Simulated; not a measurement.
# Te2IBi2, r2SCAN: a self-consistent calculation at fixed positions

Program: an electronic-structure code (development build), plane waves with its own PAW datasets. The cell is a crystal's, with a point defect. It was generated, and needn't be a real material.

## Input

Lengths are in Å, energies in eV and positions fractional. Keys for the starting density, mixing and convergence are left out.

```yaml
crystal:
  lattice:
    - [6.464975, 3.664748, -0.031992]
    - [-2.113773, 3.593354, 0.004107]
    - [-0.028387, -0.00893, 6.635513]
  atoms:
    - { symbol: Te, position: [0.343102, 0.981178, 0.448418] }
    - { symbol: Te, position: [0.787314, 0.488072, 0.429915] }
    - { symbol: I, position: [0.672087, 0.002622, 0.722832] }
    - { symbol: Bi, position: [0.990126, 0.944774, 0.962384] }
    - { symbol: Bi, position: [0.509676, 0.465928, 0.969262] }
kpoints:
  mp_grid: { grid: [3, 4, 3], shift: [0.0, 0.5, 0.0] }
magnetization:
  spin_polarized: false
scf:
  occupations: { method: fermi_dirac }
  lower_state_search: "off"
hamiltonian:
  pseudopotentials: { kind: paw }
  xc: r2scan
basis:
  ecutwfc: 500
```

## Result

- Free energy: -46334.9558 eV per cell, -9266.9912 eV per atom (its zero depends on the PAW datasets)
- Energy extrapolated to zero smearing: -46334.8695 eV per cell
- Valence electrons: 79
- k-points at the start of the run: 18
- Spin: not polarised

Electrons near each atom are the smooth valence density's integral over a sphere (radii in Å: Te 1.40, I 1.40, Bi 1.40). The spheres may overlap, only waves up to 11 Å⁻¹ are summed, and the values aren't ionic charges.

| Atom | Electrons |
|---|---|
| Te 1 | 13.91 |
| Te 2 | 13.98 |
| I 3 | 15.12 |
| Bi 4 | 12.64 |
| Bi 5 | 12.70 |

Long-wave Fourier components of the smooth valence density, as its integral over the cell times exp(-iG·r), in electrons:

| h k l | d, Å | Re | Im |
|---|---|---|---|
| 1 0 0 | 7.430 | -11.8 | 17.0 |
| 0 0 1 | 6.635 | -3.75 | 9.55 |
| 1 0 -1 | 4.971 | 15.2 | 3.08 |
| 1 0 1 | 4.928 | -5.15 | -6.52 |
| 0 1 0 | 4.168 | 12.0 | 1.61 |
| 2 0 0 | 3.715 | -1.77 | 5.35 |
| 1 -1 0 | 3.660 | 2.09 | -13.7 |
| 1 1 0 | 3.611 | 5.86 | -4.95 |
| 0 1 1 | 3.533 | -2.88 | 13.3 |
| 0 1 -1 | 3.527 | -2.59 | -12.0 |
| 0 0 2 | 3.318 | 20.0 | 17.6 |
| 2 0 -1 | 3.254 | 15.6 | -14.0 |
| 2 0 1 | 3.230 | 42.5 | -8.52 |
| 1 -1 -1 | 3.213 | 40.0 | 7.87 |

This state isn't known to be the ground state.
